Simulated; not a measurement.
# Ru5Pb, r2SCAN: a self-consistent calculation at fixed positions

Program: an electronic-structure code (development build), plane waves with its own PAW datasets. The cell is a known structure type with other elements put in, then strained and with its atoms displaced. It was generated, and needn't be a real material.

## Input

Lengths are in Å, energies in eV and positions fractional. Keys for the starting density, mixing and convergence are left out.

```yaml
crystal:
  lattice:
    - [5.051309, -0.007053, 0.072437]
    - [-2.531763, 4.564559, 0.13882]
    - [0.059329, 0.165543, 4.302676]
  atoms:
    - { symbol: Ru, position: [0.580256, 0.028383, 0.494151] }
    - { symbol: Ru, position: [0.457062, 0.53402, 0.51281] }
    - { symbol: Ru, position: [0.001419, 0.531583, 0.455292] }
    - { symbol: Pb, position: [0.977082, 0.996698, 0.04226] }
    - { symbol: Ru, position: [0.336432, 0.591466, 0.987524] }
    - { symbol: Ru, position: [0.636834, 0.364681, 0.9991] }
kpoints:
  mp_grid: { grid: [4, 4, 4], shift: [0.0, 0.0, 0.0] }
magnetization:
  spin_polarized: false
scf:
  occupations: { method: tetrahedron }
  lower_state_search: "off"
hamiltonian:
  pseudopotentials: { kind: paw }
  xc: r2scan
basis:
  ecutwfc: 500
```

## Result

- Free energy: -41368.6757 eV per cell, -6894.7793 eV per atom (its zero depends on the PAW datasets)
- Valence electrons: 94
- k-points at the start of the run: 36
- Spin: not polarised

Electrons near each atom are the smooth valence density's integral over a sphere (radii in Å: Ru 1.40, Pb 1.40). The spheres may overlap, only waves up to 11 Å⁻¹ are summed, and the values aren't ionic charges.

| Atom | Electrons |
|---|---|
| Ru 1 | 15.37 |
| Ru 2 | 15.99 |
| Ru 3 | 15.51 |
| Pb 4 | 12.12 |
| Ru 5 | 15.84 |
| Ru 6 | 15.42 |

Long-wave Fourier components of the smooth valence density, as its integral over the cell times exp(-iG·r), in electrons:

| h k l | d, Å | Re | Im |
|---|---|---|---|
| 0 1 0 | 4.551 | -21.0 | 0.50 |
| 1 -1 0 | 4.424 | -5.11 | 8.81 |
| 1 0 0 | 4.408 | -15.0 | 2.85 |
| 0 0 1 | 4.292 | -2.22 | -4.47 |
| 0 1 1 | 3.249 | 1.87 | -5.53 |
| 1 0 1 | 3.175 | 5.86 | -7.77 |
| 1 -1 -1 | 3.100 | 17.0 | -6.81 |
| 1 -1 1 | 3.061 | 14.4 | -3.31 |
| 0 1 -1 | 3.009 | 1.75 | -2.93 |
| 1 0 -1 | 2.984 | 3.01 | 3.52 |
| 1 -2 0 | 2.606 | 11.1 | -2.76 |
| 1 1 0 | 2.596 | 15.7 | 12.0 |
| 2 -1 0 | 2.525 | 11.3 | -10.9 |
| 1 1 1 | 2.304 | 24.3 | -0.49 |

This state isn't known to be the ground state.
